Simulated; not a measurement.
# O6BaBi, a composed functional: a self-consistent calculation at fixed positions

Program: an electronic-structure code (development build), plane waves with its own PAW datasets. The cell is a known structure type with other elements put in, at an estimated volume. It was generated, and needn't be a real material.

## Input

Lengths are in Å, energies in eV and positions fractional. Keys for the starting density, mixing and convergence are left out.

```yaml
crystal:
  lattice:
    - [4.762039, 0.0, 0.0]
    - [-0.566319, 4.728246, 0.0]
    - [-0.566319, -0.638199, 4.684977]
  atoms:
    - { symbol: O, position: [0.272, 0.272, 0.861] }
    - { symbol: O, position: [0.861, 0.272, 0.272] }
    - { symbol: O, position: [0.272, 0.861, 0.272] }
    - { symbol: O, position: [0.728, 0.728, 0.139] }
    - { symbol: O, position: [0.728, 0.139, 0.728] }
    - { symbol: O, position: [0.139, 0.728, 0.728] }
    - { symbol: Ba, position: [0.5, 0.5, 0.5] }
    - { symbol: Bi, position: [0.0, 0.0, 0.0] }
kpoints:
  mp_grid: { grid: [2, 2, 2], shift: [0, 0, 0] }
magnetization:
  spin_polarized: false
scf:
  occupations: { method: methfessel_paxton, width: 0.0296 }
hamiltonian:
  pseudopotentials: { kind: paw }
  xc: { exchange: pbe, correlation: pbe, exx: { coeff: 0.178 } }
basis:
  ecutwfc: 420
```

## Result

The hybrid ran on the mesh above. Its free energy and density were then corrected to a 4×4×4 mesh, by adding the change that a PBE run showed between the two meshes.

- Free energy: -21734.6257 eV per cell, -2716.8282 eV per atom (its zero depends on the PAW datasets)
- Valence electrons: 61
- k-points at the start of the run: 4
- Spin: not polarised

Electrons near each atom are the smooth valence density's integral over a sphere (radii in Å: O 0.95, Ba 1.40, Bi 1.40). The spheres may overlap, only waves up to 11 Å⁻¹ are summed, and the values aren't ionic charges.

| Atom | Electrons |
|---|---|
| O 1 | 5.53 |
| O 2 | 5.53 |
| O 3 | 5.53 |
| O 4 | 5.53 |
| O 5 | 5.53 |
| O 6 | 5.53 |
| Ba 7 | 7.53 |
| Bi 8 | 14.05 |

Long-wave Fourier components of the smooth valence density, as its integral over the cell times exp(-iG·r), in electrons:

| h k l | d, Å | Re | Im |
|---|---|---|---|
| 0 0 1 | 4.685 | 8.58 | 0.00 |
| 0 1 0 | 4.685 | 8.58 | 0.00 |
| 1 0 0 | 4.685 | 8.58 | 0.00 |
| 0 1 -1 | 3.562 | 6.85 | 0.00 |
| 1 -1 0 | 3.562 | 6.85 | 0.00 |
| 1 0 -1 | 3.562 | 6.85 | 0.00 |
| 0 1 1 | 3.110 | 15.2 | 0.00 |
| 1 0 1 | 3.110 | 15.2 | 0.00 |
| 1 1 0 | 3.110 | 15.2 | 0.00 |
| 1 -1 -1 | 2.836 | 11.7 | 0.00 |
| 1 1 -1 | 2.836 | 11.7 | 0.00 |
| 1 -1 1 | 2.836 | 11.7 | 0.00 |
| 1 1 1 | 2.400 | -14.0 | 0.00 |
| 0 0 2 | 2.342 | -7.45 | 0.00 |

This state isn't known to be the ground state.
